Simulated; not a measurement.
# F8Sc2Li2, RPBE: a self-consistent calculation at fixed positions

Program: an electronic-structure code (development build), plane waves with its own PAW datasets. The cell is disordered. It was generated, and needn't be a real material.

## Input

Lengths are in Å, energies in eV and positions fractional. Keys for the starting density, mixing and convergence are left out.

```yaml
crystal:
  lattice:
    - [5.155351, -0.0283, -1.040405]
    - [0.141472, 5.325698, -0.523061]
    - [0.543028, -0.376752, 4.734029]
  atoms:
    - { symbol: F, position: [0.819288, 0.469804, 0.043135] }
    - { symbol: F, position: [0.721559, 0.854282, 0.983112] }
    - { symbol: F, position: [0.851392, 0.88927, 0.319229] }
    - { symbol: F, position: [0.765038, 0.143834, 0.157067] }
    - { symbol: F, position: [0.542557, 0.903989, 0.500918] }
    - { symbol: F, position: [0.826276, 0.738061, 0.671378] }
    - { symbol: F, position: [0.529169, 0.73514, 0.175173] }
    - { symbol: F, position: [0.993456, 0.47605, 0.351456] }
    - { symbol: Sc, position: [0.222866, 0.083366, 0.18989] }
    - { symbol: Sc, position: [0.213026, 0.528925, 0.82554] }
    - { symbol: Li, position: [0.601377, 0.450513, 0.428214] }
    - { symbol: Li, position: [0.84147, 0.136292, 0.724257] }
kpoints:
  mp_grid: { grid: [4, 4, 4], shift: [0.0, 0.5, 0.5] }
magnetization:
  spin_polarized: false
scf:
  occupations: { method: fermi_dirac }
  lower_state_search: "off"
hamiltonian:
  pseudopotentials: { kind: paw }
  xc: rpbe
basis:
  ecutwfc: 420
```

## Result

- Free energy: -11154.2056 eV per cell, -929.5171 eV per atom (its zero depends on the PAW datasets)
- Energy extrapolated to zero smearing: -11154.0627 eV per cell
- Valence electrons: 84
- k-points at the start of the run: 32
- Spin: not polarised

Electrons near each atom are the smooth valence density's integral over a sphere (radii in Å: F 0.96, Sc 1.40, Li 1.40). The spheres may overlap, only waves up to 11 Å⁻¹ are summed, and the values aren't ionic charges.

| Atom | Electrons |
|---|---|
| F 1 | 6.73 |
| F 2 | 6.78 |
| F 3 | 6.76 |
| F 4 | 6.78 |
| F 5 | 6.74 |
| F 6 | 6.69 |
| F 7 | 6.79 |
| F 8 | 6.72 |
| Sc 9 | 9.30 |
| Sc 10 | 9.32 |
| Li 11 | 2.93 |
| Li 12 | 2.99 |

Long-wave Fourier components of the smooth valence density, as its integral over the cell times exp(-iG·r), in electrons:

| h k l | d, Å | Re | Im |
|---|---|---|---|
| 0 1 0 | 5.271 | 2.65 | 13.1 |
| 1 0 0 | 5.239 | 5.83 | 19.0 |
| 0 0 1 | 4.694 | 7.29 | -16.2 |
| 0 1 -1 | 3.844 | 2.22 | 6.88 |
| 1 1 0 | 3.765 | -18.7 | -0.62 |
| 1 -1 0 | 3.669 | 1.10 | 14.0 |
| 1 0 -1 | 3.641 | -4.11 | 0.86 |
| 1 0 1 | 3.367 | 5.81 | 1.82 |
| 0 1 1 | 3.243 | -7.63 | -12.8 |
| 1 1 -1 | 3.230 | 18.7 | -2.54 |
| 1 -1 1 | 2.983 | -0.82 | 2.13 |
| 1 -1 -1 | 2.806 | 2.20 | 2.27 |
| 1 1 1 | 2.711 | -8.07 | -4.10 |
| 0 2 0 | 2.636 | 8.98 | 3.65 |

This state isn't known to be the ground state.
